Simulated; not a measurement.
# Bi4Y2I2O8, PBEsol: a self-consistent calculation at fixed positions

Program: an electronic-structure code (development build), plane waves with its own PAW datasets. The cell is a slab in vacuum. It was generated, and needn't be a real material.

## Input

Lengths are in Å, energies in eV and positions fractional. Keys for the starting density, mixing and convergence are left out.

```yaml
crystal:
  lattice:
    - [3.797412, 0.0, 0.0]
    - [-0.108694, -9.391744, 0.0]
    - [0.0, 0.0, 22.948859]
  atoms:
    - { symbol: Bi, position: [0.483591, 0.735691, 0.37933332] }
    - { symbol: Bi, position: [0.447422, 0.730179, 0.54278976] }
    - { symbol: Bi, position: [0.495249, 0.255664, 0.37038879] }
    - { symbol: Bi, position: [0.445396, 0.253165, 0.54178682] }
    - { symbol: "Y", position: [0.993571, 0.012876, 0.45860669] }
    - { symbol: "Y", position: [0.951649, 0.995032, 0.62961122] }
    - { symbol: I, position: [0.002567, 0.504172, 0.45729344] }
    - { symbol: I, position: [0.96362, 0.505796, 0.62566881] }
    - { symbol: O, position: [0.49054, 0.851221, 0.46007577] }
    - { symbol: O, position: [0.443368, 0.85896, 0.62608939] }
    - { symbol: O, position: [0.013307, 0.849742, 0.3732147] }
    - { symbol: O, position: [0.997754, 0.862812, 0.53688704] }
    - { symbol: O, position: [0.49699, 0.146695, 0.45734824] }
    - { symbol: O, position: [0.447533, 0.138863, 0.62623861] }
    - { symbol: O, position: [0.952874, 0.138205, 0.37450748] }
    - { symbol: O, position: [0.981889, 0.150106, 0.54613991] }
kpoints:
  mp_grid: { grid: [5, 2, 1], shift: [0.5, 0.0, 0.0] }
magnetization:
  spin_polarized: false
scf:
  occupations: { method: methfessel_paxton, width: 0.0482 }
  lower_state_search: "off"
hamiltonian:
  pseudopotentials: { kind: paw }
  xc: pbesol
efield:
  axis: 3
  dipole_correction: true
basis:
  ecutwfc: 420
```

## Result

- Free energy: -75914.6860 eV per cell, -4744.6679 eV per atom (its zero depends on the PAW datasets)
- Energy extrapolated to zero smearing: -75914.6856 eV per cell
- Valence electrons: 164
- k-points at the start of the run: 6
- Spin: not polarised

Electrons near each atom are the smooth valence density's integral over a sphere (radii in Å: Bi 1.40, Y 1.40, I 1.40, O 0.95). The spheres may overlap, only waves up to 11 Å⁻¹ are summed, and the values aren't ionic charges.

| Atom | Electrons |
|---|---|
| Bi 1 | 12.82 |
| Bi 2 | 12.78 |
| Bi 3 | 12.76 |
| Bi 4 | 12.97 |
| Y 5 | 9.03 |
| Y 6 | 8.87 |
| I 7 | 15.08 |
| I 8 | 15.04 |
| O 9 | 5.68 |
| O 10 | 5.61 |
| O 11 | 5.61 |
| O 12 | 5.67 |
| O 13 | 5.71 |
| O 14 | 5.61 |
| O 15 | 5.64 |
| O 16 | 5.75 |

Long-wave Fourier components of the smooth valence density, as the integral over the cell of the density times exp(-iG·r), in electrons:

| h k l | d, Å | Re | Im |
|---|---|---|---|
| 0 0 1 | 22.949 | -135 | -0.45 |
| 0 0 2 | 11.474 | 66.8 | 0.61 |
| 0 1 0 | 9.392 | 13.1 | 0.51 |
| 0 1 1 | 8.692 | -11.5 | -2.52 |
| 0 1 -1 | 8.692 | -9.87 | 1.05 |
| 0 0 3 | 7.650 | 1.54 | -0.43 |
| 0 1 2 | 7.268 | 5.27 | 2.91 |
| 0 1 -2 | 7.268 | 4.49 | -0.87 |
| 0 1 3 | 5.931 | 2.03 | -0.47 |
| 0 1 -3 | 5.931 | -0.47 | -0.84 |
| 0 0 4 | 5.737 | -35.6 | 0.07 |
| 0 1 4 | 4.896 | -5.80 | -3.97 |
| 0 1 -4 | 4.896 | -0.41 | 3.06 |
| 0 2 0 | 4.696 | -11.7 | -5.90 |

This state isn't known to be the ground state.
